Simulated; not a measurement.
# SnTl2As2S6, PBEsol: a self-consistent calculation at fixed positions

Program: an electronic-structure code (development build), plane waves with its own PAW datasets. The cell is strained, with displaced atoms. It was generated, and needn't be a real material.

## Input

Lengths are in Å, energies in eV and positions fractional. Keys for the starting density, mixing and convergence are left out.

```yaml
crystal:
  lattice:
    - [6.588577, -0.025711, -0.049333]
    - [-3.316555, 5.799324, 0.014959]
    - [-0.052907, -0.012021, 7.285426]
  atoms:
    - { symbol: Sn, position: [0.977831, 0.052301, 0.008533] }
    - { symbol: Tl, position: [0.363138, 0.685524, 0.376942] }
    - { symbol: Tl, position: [0.640514, 0.336834, 0.615305] }
    - { symbol: As, position: [0.322864, 0.588673, 0.983055] }
    - { symbol: As, position: [0.692065, 0.348129, 0.072935] }
    - { symbol: S, position: [0.207844, 0.306113, 0.751429] }
    - { symbol: S, position: [0.66592, 0.87608, 0.723795] }
    - { symbol: S, position: [0.144044, 0.835768, 0.750073] }
    - { symbol: S, position: [0.7954, 0.685023, 0.215075] }
    - { symbol: S, position: [0.337381, 0.132404, 0.23218] }
    - { symbol: S, position: [0.842581, 0.214801, 0.286632] }
kpoints:
  mp_grid: { grid: [3, 3, 3], shift: [0.0, 0.5, 0.5] }
magnetization:
  spin_polarized: false
scf:
  occupations: { method: fermi_dirac, width: 0.079 }
  lower_state_search: "off"
hamiltonian:
  pseudopotentials: { kind: paw }
  xc: pbesol
basis:
  ecutwfc: 420
```

## Result

- Free energy: -43476.0753 eV per cell, -3952.3705 eV per atom (its zero depends on the PAW datasets)
- Energy extrapolated to zero smearing: -43476.0347 eV per cell
- Valence electrons: 106
- k-points at the start of the run: 14
- Spin: not polarised

Electrons near each atom are the smooth valence density's integral over a sphere (radii in Å: Sn 1.40, Tl 1.40, As 1.40, S 1.32). The spheres may overlap, only waves up to 11 Å⁻¹ are summed, and the values aren't ionic charges.

| Atom | Electrons |
|---|---|
| Sn 1 | 12.16 |
| Tl 2 | 11.15 |
| Tl 3 | 11.14 |
| As 4 | 13.66 |
| As 5 | 14.11 |
| S 6 | 5.22 |
| S 7 | 5.01 |
| S 8 | 4.97 |
| S 9 | 5.27 |
| S 10 | 5.19 |
| S 11 | 5.26 |

Long-wave Fourier components of the smooth valence density, as the integral over the cell of the density times exp(-iG·r), in electrons:

| h k l | d, Å | Re | Im |
|---|---|---|---|
| 0 0 1 | 7.285 | 21.4 | -5.37 |
| 0 1 0 | 5.786 | -10.7 | -7.56 |
| 1 -1 0 | 5.745 | -1.35 | 5.50 |
| 1 0 0 | 5.706 | -9.28 | 2.45 |
| 0 1 -1 | 4.538 | -1.25 | -7.61 |
| 1 -1 -1 | 4.535 | 8.57 | 1.39 |
| 1 0 -1 | 4.524 | 6.21 | -2.06 |
| 0 1 1 | 4.523 | -0.58 | -2.76 |
| 1 -1 1 | 4.486 | 9.11 | 10.5 |
| 1 0 1 | 4.461 | 13.7 | 1.01 |
| 0 0 2 | 3.642 | 8.39 | -9.06 |
| 1 -2 0 | 3.340 | 32.7 | -1.51 |
| 1 1 0 | 3.318 | 36.3 | -0.47 |
| 2 -1 0 | 3.294 | 34.7 | -2.05 |

This state isn't known to be the ground state.
